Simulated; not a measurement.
# TeK2Cl5, PBE: a self-consistent calculation at fixed positions

Program: an electronic-structure code (development build), plane waves with its own PAW datasets. The cell is a crystal's, with a point defect. It was generated, and needn't be a real material.

## Input

Lengths are in Å, energies in eV and positions fractional. Keys for the starting density, mixing and convergence are left out.

```yaml
crystal:
  lattice:
    - [-0.011334, 7.390112, -0.032815]
    - [7.42024, -0.011334, 0.021578]
    - [3.689195, 3.712593, -5.231187]
  atoms:
    - { symbol: Te, position: [0.946698, 0.982777, 0.019421] }
    - { symbol: K, position: [0.294126, 0.765793, 0.462869] }
    - { symbol: K, position: [0.743363, 0.286691, 0.509879] }
    - { symbol: Cl, position: [0.250338, 0.239017, 0.471588] }
    - { symbol: Cl, position: [0.774935, 0.744446, 0.477616] }
    - { symbol: Cl, position: [0.252694, 0.22352, 0.998386] }
    - { symbol: Cl, position: [0.256543, 0.751579, 0.988087] }
    - { symbol: Cl, position: [0.772429, 0.765658, 0.998145] }
kpoints:
  mp_grid: { grid: [3, 3, 4], shift: [0.5, 0.0, 0.0] }
magnetization:
  spin_polarized: false
scf:
  occupations: { method: fermi_dirac }
  lower_state_search: "off"
hamiltonian:
  pseudopotentials: { kind: paw }
  xc: pbe
basis:
  ecutwfc: 420
```

## Result

- Free energy: -15461.2195 eV per cell, -1932.6524 eV per atom (its zero depends on the PAW datasets)
- Energy extrapolated to zero smearing: -15461.1588 eV per cell
- Valence electrons: 69
- k-points at the start of the run: 19
- Spin: not polarised

Electrons near each atom are the smooth valence density's integral over a sphere (radii in Å: Te 1.40, K 1.40, Cl 1.28). The spheres may overlap, only waves up to 11 Å⁻¹ are summed, and the values aren't ionic charges.

| Atom | Electrons |
|---|---|
| Te 1 | 14.06 |
| K 2 | 7.76 |
| K 3 | 7.77 |
| Cl 4 | 6.13 |
| Cl 5 | 6.20 |
| Cl 6 | 6.16 |
| Cl 7 | 6.13 |
| Cl 8 | 6.36 |

Long-wave Fourier components of the smooth valence density, as its integral over the cell times exp(-iG·r), in electrons:

| h k l | d, Å | Re | Im |
|---|---|---|---|
| 0 1 0 | 6.067 | 14.3 | 7.46 |
| 1 0 1 | 6.059 | 13.1 | -3.52 |
| 0 1 1 | 6.034 | 17.3 | 5.57 |
| 1 0 0 | 6.009 | 11.7 | -1.90 |
| 1 -1 0 | 5.244 | 15.6 | -0.31 |
| 1 1 1 | 5.228 | 4.30 | 8.84 |
| 0 0 1 | 5.225 | 4.74 | -4.03 |
| 1 -1 1 | 3.721 | 17.8 | 1.39 |
| 0 2 1 | 3.710 | 17.2 | -0.39 |
| 1 1 2 | 3.700 | 9.24 | -1.10 |
| 2 0 1 | 3.695 | 16.1 | 5.26 |
| 1 1 0 | 3.692 | 7.83 | 1.75 |
| 1 -1 -1 | 3.682 | 16.7 | 5.23 |
| 1 -2 0 | 3.172 | 13.9 | 5.56 |

This state isn't known to be the ground state.
